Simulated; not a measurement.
# O4Bi2IEr, PBE: a self-consistent calculation at fixed positions

Program: an electronic-structure code (development build), plane waves with its own PAW datasets. The cell is a slab in vacuum. It was generated, and needn't be a real material.

## Input

Lengths are in Å, energies in eV and positions fractional. Keys for the starting density, mixing and convergence are left out.

```yaml
crystal:
  lattice:
    - [4.010494, 0.0, 0.0]
    - [-0.000177, 9.893599, 0.0]
    - [0.0, 0.0, 19.17931297]
  atoms:
    - { symbol: O, position: [0.494385, 0.134585, 0.5501947] }
    - { symbol: O, position: [0.977355, 0.131038, 0.44318584] }
    - { symbol: O, position: [0.518466, 0.847266, 0.55681416] }
    - { symbol: O, position: [0.974861, 0.859081, 0.45162192] }
    - { symbol: Bi, position: [0.49335, 0.261048, 0.44931986] }
    - { symbol: Bi, position: [0.468436, 0.735087, 0.44472712] }
    - { symbol: I, position: [0.977805, 0.521484, 0.55176784] }
    - { symbol: Er, position: [0.98302, 0.979992, 0.54732453] }
kpoints:
  mp_grid: { grid: [5, 2, 1], shift: [0.0, 0.0, 0.0] }
magnetization:
  spin_polarized: true
scf:
  occupations: { method: fermi_dirac }
hamiltonian:
  pseudopotentials: { kind: paw }
  xc: pbe
efield:
  axis: 3
  dipole_correction: true
basis:
  ecutwfc: 420
```

## Result

- Free energy: -46662.6999 eV per cell, -5832.8375 eV per atom (its zero depends on the PAW datasets)
- Energy extrapolated to zero smearing: -46662.6875 eV per cell
- Valence electrons: 93
- k-points at the start of the run: 6
- Spin: collinear
- Total spin moment of the cell: about 3.0 μB

Electrons near each atom are the smooth valence density's integral over a sphere (radii in Å: O 0.95, Bi 1.40, I 1.40, Er 1.40). The spheres may overlap, only waves up to 11 Å⁻¹ are summed, and the values aren't ionic charges. The spin moments are the program's own, from other spheres that don't overlap.

| Atom | Electrons | Spin moment, μB |
|---|---|---|
| O 1 | 5.49 | 0.06 |
| O 2 | 5.48 | 0.01 |
| O 3 | 5.51 | 0.07 |
| O 4 | 5.56 | 0.01 |
| Bi 5 | 12.54 | 0.00 |
| Bi 6 | 12.52 | 0.00 |
| I 7 | 15.00 | 0.01 |
| Er 8 | 19.79 | 2.78 |

Long-wave Fourier components of the smooth valence density, as its integral over the cell times exp(-iG·r), in electrons:

| h k l | d, Å | Re | Im |
|---|---|---|---|
| 0 0 1 | 19.179 | -87.0 | 2.27 |
| 0 1 0 | 9.894 | 17.5 | 5.34 |
| 0 0 2 | 9.590 | 70.3 | -4.53 |
| 0 1 1 | 8.793 | -18.3 | -3.57 |
| 0 1 -1 | 8.793 | -15.1 | -6.26 |
| 0 1 2 | 6.886 | 17.1 | 1.06 |
| 0 1 -2 | 6.886 | 11.3 | 6.46 |
| 0 0 3 | 6.393 | -46.7 | 6.65 |
| 0 1 3 | 5.370 | -14.1 | 1.84 |
| 0 1 -3 | 5.370 | -6.70 | -6.13 |
| 0 2 0 | 4.947 | 4.41 | -0.16 |
| 0 0 4 | 4.795 | 20.8 | -8.39 |
| 0 2 1 | 4.790 | -5.24 | 15.9 |
| 0 2 -1 | 4.790 | -3.69 | -15.8 |

This state isn't known to be the ground state. An open f shell has many self-consistent states, and a run often ends in a higher one.
